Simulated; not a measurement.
# Li4Ni4Sn4, r2SCAN with spin-orbit coupling: a self-consistent calculation at fixed positions

Program: an electronic-structure code (development build), plane waves with its own PAW datasets. The cell is a known structure type with other elements put in, at an estimated volume. It was generated, and needn't be a real material.

## Input

Lengths are in Å, energies in eV and positions fractional. Keys for the starting density, mixing and convergence are left out.

```yaml
crystal:
  lattice:
    - [6.481269, 0.0, 0.0]
    - [0.0, 4.102728, 0.0]
    - [0.0, 0.0, 7.089149]
  atoms:
    - { symbol: Li, position: [0.0, 0.25, 0.7] }
    - { symbol: Li, position: [0.5, 0.75, 0.2] }
    - { symbol: Li, position: [0.5, 0.25, 0.8] }
    - { symbol: Li, position: [0.0, 0.75, 0.3] }
    - { symbol: Ni, position: [0.199, 0.25, 0.09] }
    - { symbol: Ni, position: [0.301, 0.75, 0.59] }
    - { symbol: Ni, position: [0.699, 0.25, 0.41] }
    - { symbol: Ni, position: [0.801, 0.75, 0.91] }
    - { symbol: Sn, position: [0.301, 0.25, 0.41] }
    - { symbol: Sn, position: [0.199, 0.75, 0.91] }
    - { symbol: Sn, position: [0.801, 0.25, 0.09] }
    - { symbol: Sn, position: [0.699, 0.75, 0.59] }
kpoints:
  mp_grid: { grid: [3, 5, 3], shift: [0.5, 0.0, 0.0] }
magnetization:
  noncollinear: true
  spin_orbit: true
scf:
  occupations: { method: fermi_dirac }
hamiltonian:
  pseudopotentials: { kind: paw_fr }
  xc: r2scan
basis:
  ecutwfc: 500
```

## Result

- Free energy: -48311.2141 eV per cell, -4025.9345 eV per atom (its zero depends on the PAW datasets)
- Energy extrapolated to zero smearing: -48311.1297 eV per cell
- Valence electrons: 140
- k-points at the start of the run: 12
- Spin: spinor wavefunctions, with every site's spin moment under 0.01 μB

Electrons near each atom are the smooth valence density's integral over a sphere (radii in Å: Li 1.40, Ni 1.38, Sn 1.40). The spheres may overlap, only waves up to 11 Å⁻¹ are summed, and the values aren't ionic charges.

| Atom | Electrons |
|---|---|
| Li 1 | 2.76 |
| Li 2 | 2.76 |
| Li 3 | 2.76 |
| Li 4 | 2.76 |
| Ni 5 | 17.92 |
| Ni 6 | 17.92 |
| Ni 7 | 17.92 |
| Ni 8 | 17.92 |
| Sn 9 | 12.54 |
| Sn 10 | 12.54 |
| Sn 11 | 12.54 |
| Sn 12 | 12.54 |

Long-wave Fourier components of the smooth valence density, as its integral over the cell times exp(-iG·r), in electrons:

| h k l | d, Å | Re | Im |
|---|---|---|---|
| 1 0 1 | 4.783 | 25.8 | 0.00 |
| 1 0 -1 | 4.783 | 25.8 | 0.00 |
| 0 1 1 | 3.551 | -43.7 | 0.00 |
| 0 1 -1 | 3.551 | 43.7 | 0.00 |
| 0 0 2 | 3.545 | 34.2 | 0.00 |
| 2 0 0 | 3.241 | -65.7 | 0.00 |
| 1 1 1 | 3.114 | -17.6 | 0.00 |
| 1 1 -1 | 3.114 | -17.6 | 0.00 |
| 1 -1 1 | 3.114 | 17.6 | 0.00 |
| 1 -1 -1 | 3.114 | 17.6 | 0.00 |
| 1 0 2 | 3.110 | -18.9 | 0.00 |
| 1 0 -2 | 3.110 | 18.9 | 0.00 |
| 2 0 1 | 2.947 | -7.08 | 0.00 |
| 2 0 -1 | 2.947 | 7.08 | 0.00 |

This state isn't known to be the ground state.
